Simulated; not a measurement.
# PbSr, r2SCAN: a self-consistent calculation at fixed positions

Program: an electronic-structure code (development build), plane waves with its own PAW datasets. The system is an isolated atom, molecule or cluster in a periodic box.

## Input

Lengths are in Å, energies in eV and positions fractional. Keys for the starting density, mixing and convergence are left out.

```yaml
crystal:
  lattice:
    - [13.967198, 0.0, 0.0]
    - [0.0, 11.955182, 0.0]
    - [0.0, 0.0, 10.610297]
  atoms:
    - { symbol: Pb, position: [0.377428363, 0.440228419, 0.509542045], spin: 1.0 }
    - { symbol: Sr, position: [0.622571637, 0.559771581, 0.490457955], spin: 1.0 }
kpoints:
  mp_grid: { grid: [1, 1, 1], shift: [0.0, 0.0, 0.0] }
magnetization:
  spin_polarized: true
scf:
  occupations: { method: fermi_dirac }
hamiltonian:
  pseudopotentials: { kind: paw }
  xc: r2scan
basis:
  ecutwfc: 500
```

## Result

- Free energy: -15472.6682 eV per cell, -7736.3341 eV per atom (its zero depends on the PAW datasets)
- Energy extrapolated to zero smearing: -15472.6637 eV per cell
- Valence electrons: 24
- k-points at the start of the run: 1
- Spin: collinear
- Total spin moment of the cell: about 2.0 μB

Electrons near each atom are the smooth valence density's integral over a sphere (radii in Å: Pb 1.40, Sr 1.40). The spheres may overlap, only waves up to 11 Å⁻¹ are summed, and the values aren't ionic charges. The spin moments are the program's own, from other spheres that don't overlap.

| Atom | Electrons | Spin moment, μB |
|---|---|---|
| Pb 1 | 11.90 | 1.13 |
| Sr 2 | 7.87 | -0.02 |

Long-wave Fourier components of the smooth valence density, as its integral over the cell times exp(-iG·r), in electrons:

| h k l | d, Å | Re | Im |
|---|---|---|---|
| 1 0 0 | 13.967 | -16.6 | -3.22 |
| 0 1 0 | 11.955 | -21.0 | -1.66 |
| 0 0 1 | 10.610 | -22.2 | 0.27 |
| 1 1 0 | 9.082 | 9.11 | 4.16 |
| 1 -1 0 | 9.082 | 20.0 | 1.69 |
| 1 0 1 | 8.449 | 16.3 | 2.88 |
| 1 0 -1 | 8.449 | 14.5 | 3.28 |
| 0 1 1 | 7.936 | 20.0 | 1.35 |
| 0 1 -1 | 7.936 | 19.1 | 1.83 |
| 2 0 0 | 6.984 | 0.84 | 4.47 |
| 1 1 1 | 6.900 | -9.55 | -3.83 |
| 1 1 -1 | 6.900 | -7.37 | -4.07 |
| 1 -1 1 | 6.900 | -19.1 | -1.38 |
| 1 -1 -1 | 6.900 | -18.2 | -1.85 |

This state isn't known to be the ground state.
